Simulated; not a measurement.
# Se4I4As4, LDA with spin-orbit coupling: a self-consistent calculation at fixed positions

Program: an electronic-structure code (development build), plane waves with its own PAW datasets. The cell is strained, with displaced atoms. It was generated, and needn't be a real material.

## Input

Lengths are in Å, energies in eV and positions fractional. Keys for the starting density, mixing and convergence are left out.

```yaml
crystal:
  lattice:
    - [8.882702, 0.030258, -0.021664]
    - [0.01434, 4.231537, -0.004648]
    - [-0.686905, -0.01308, 9.862553]
  atoms:
    - { symbol: Se, position: [0.103362, 0.059161, 0.175275] }
    - { symbol: Se, position: [0.39692, 0.551225, 0.327533] }
    - { symbol: Se, position: [0.912632, 0.977959, 0.804136] }
    - { symbol: Se, position: [0.586127, 0.486339, 0.713945] }
    - { symbol: I, position: [0.272738, 0.454725, 0.923703] }
    - { symbol: I, position: [0.225753, 0.982688, 0.577548] }
    - { symbol: I, position: [0.703093, 0.510637, 0.095187] }
    - { symbol: I, position: [0.765681, 0.024469, 0.407831] }
    - { symbol: As, position: [0.35281, 0.162821, 0.136369] }
    - { symbol: As, position: [0.13618, 0.64056, 0.371757] }
    - { symbol: As, position: [0.631094, 0.85436, 0.846083] }
    - { symbol: As, position: [0.868227, 0.370681, 0.636953] }
kpoints:
  mp_grid: { grid: [2, 4, 2], shift: [0.0, 0.5, 0.0] }
magnetization:
  noncollinear: true
  spin_orbit: true
scf:
  occupations: { method: fermi_dirac }
hamiltonian:
  pseudopotentials: { kind: paw_fr }
  xc: lda
basis:
  ecutwfc: 420
```

## Result

- Free energy: -70063.8355 eV per cell, -5838.6530 eV per atom (its zero depends on the PAW datasets)
- Energy extrapolated to zero smearing: -70063.8235 eV per cell
- Valence electrons: 192
- k-points at the start of the run: 8
- Spin: spinor wavefunctions, with every site's spin moment under 0.01 μB

Electrons near each atom are the smooth valence density's integral over a sphere (radii in Å: Se 1.40, I 1.40, As 1.40). The spheres may overlap, only waves up to 11 Å⁻¹ are summed, and the values aren't ionic charges.

| Atom | Electrons |
|---|---|
| Se 1 | 14.96 |
| Se 2 | 14.93 |
| Se 3 | 14.93 |
| Se 4 | 15.25 |
| I 5 | 15.09 |
| I 6 | 15.06 |
| I 7 | 15.01 |
| I 8 | 15.00 |
| As 9 | 14.03 |
| As 10 | 13.84 |
| As 11 | 14.20 |
| As 12 | 13.77 |

Long-wave Fourier components of the smooth valence density, as its integral over the cell times exp(-iG·r), in electrons:

| h k l | d, Å | Re | Im |
|---|---|---|---|
| 0 0 1 | 9.861 | -0.38 | 0.66 |
| 1 0 0 | 8.860 | -2.28 | -4.09 |
| 1 0 -1 | 6.839 | 17.6 | -0.90 |
| 1 0 1 | 6.367 | -44.7 | -0.22 |
| 0 0 2 | 4.930 | -20.9 | 1.98 |
| 1 0 -2 | 4.446 | 4.16 | -5.59 |
| 2 0 0 | 4.430 | -36.3 | -5.22 |
| 0 1 0 | 4.231 | -2.20 | -3.38 |
| 1 0 2 | 4.182 | 1.17 | -13.7 |
| 2 0 -1 | 4.154 | 2.60 | -14.1 |
| 2 0 1 | 3.936 | -0.05 | 3.46 |
| 0 1 -1 | 3.892 | -2.47 | -7.72 |
| 0 1 1 | 3.885 | -8.38 | -6.33 |
| 1 1 0 | 3.828 | 26.0 | -4.08 |

This state isn't known to be the ground state.
